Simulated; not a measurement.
# S8Be6Sr2, a composed functional: a self-consistent calculation at fixed positions

Program: an electronic-structure code (development build), plane waves with its own PAW datasets. The cell is disordered. It was generated, and needn't be a real material.

## Input

Lengths are in Å, energies in eV and positions fractional. Keys for the starting density, mixing and convergence are left out.

```yaml
crystal:
  lattice:
    - [6.174203, 0.767095, 0.02628]
    - [0.400483, 7.754281, 0.527812]
    - [-0.568937, -0.593789, 5.577669]
  atoms:
    - { symbol: S, position: [0.5583, 0.496964, 0.072309] }
    - { symbol: S, position: [0.870799, 0.419247, 0.850676] }
    - { symbol: Be, position: [0.022378, 0.184503, 0.614586] }
    - { symbol: Be, position: [0.95601, 0.094086, 0.978073] }
    - { symbol: S, position: [0.649622, 0.987576, 0.427439] }
    - { symbol: S, position: [0.121217, 0.386491, 0.355045] }
    - { symbol: S, position: [0.698596, 0.28371, 0.376085] }
    - { symbol: S, position: [0.515604, 0.868201, 0.051223] }
    - { symbol: S, position: [0.008495, 0.823776, 0.532854] }
    - { symbol: S, position: [0.36409, 0.010471, 0.686121] }
    - { symbol: Sr, position: [0.48064, 0.628473, 0.570221] }
    - { symbol: Sr, position: [0.104684, 0.711259, 0.03742] }
    - { symbol: Be, position: [0.616476, 0.22598, 0.811912] }
    - { symbol: Be, position: [0.390594, 0.252019, 0.11237] }
    - { symbol: Be, position: [0.237611, 0.383379, 0.76576] }
    - { symbol: Be, position: [0.242085, 0.040252, 0.273834] }
kpoints:
  mp_grid: { grid: [3, 3, 3], shift: [0.5, 0.5, 0.5] }
magnetization:
  spin_polarized: false
scf:
  occupations: { method: fermi_dirac, width: 0.0224 }
  lower_state_search: "off"
hamiltonian:
  pseudopotentials: { kind: paw }
  xc: { exchange: b88, correlation: pbe }
basis:
  ecutwfc: 420
```

## Result

- Free energy: -14915.1365 eV per cell, -932.1960 eV per atom (its zero depends on the PAW datasets)
- Energy extrapolated to zero smearing: -14915.1281 eV per cell
- Valence electrons: 80
- k-points at the start of the run: 14
- Spin: not polarised

Electrons near each atom are the smooth valence density's integral over a sphere (radii in Å: S 1.32, Be 1.31, Sr 1.40). The spheres may overlap, only waves up to 11 Å⁻¹ are summed, and the values aren't ionic charges.

| Atom | Electrons |
|---|---|
| S 1 | 5.39 |
| S 2 | 5.40 |
| Be 3 | 1.83 |
| Be 4 | 1.52 |
| S 5 | 5.27 |
| S 6 | 5.26 |
| S 7 | 5.35 |
| S 8 | 5.28 |
| S 9 | 5.27 |
| S 10 | 5.35 |
| Sr 11 | 8.11 |
| Sr 12 | 8.11 |
| Be 13 | 1.68 |
| Be 14 | 1.80 |
| Be 15 | 1.76 |
| Be 16 | 1.70 |

Long-wave Fourier components of the smooth valence density, as its integral over the cell times exp(-iG·r), in electrons:

| h k l | d, Å | Re | Im |
|---|---|---|---|
| 0 1 0 | 7.661 | -3.99 | 4.75 |
| 1 0 0 | 6.094 | -5.93 | -1.47 |
| 0 0 1 | 5.603 | -3.09 | -0.64 |
| 1 1 0 | 5.223 | 4.79 | -1.90 |
| 0 1 -1 | 4.576 | -2.85 | 2.50 |
| 0 1 1 | 4.470 | -6.49 | 3.70 |
| 1 -1 0 | 4.416 | -8.48 | 0.10 |
| 1 0 -1 | 4.354 | 1.37 | -1.93 |
| 1 1 -1 | 4.038 | -7.30 | -0.52 |
| 1 0 1 | 3.928 | 4.14 | -2.17 |
| 0 2 0 | 3.831 | 0.79 | 4.99 |
| 1 1 1 | 3.635 | 5.83 | -0.39 |
| 1 -1 -1 | 3.575 | -6.99 | -6.34 |
| 1 2 0 | 3.526 | -12.4 | 7.50 |

This state isn't known to be the ground state.
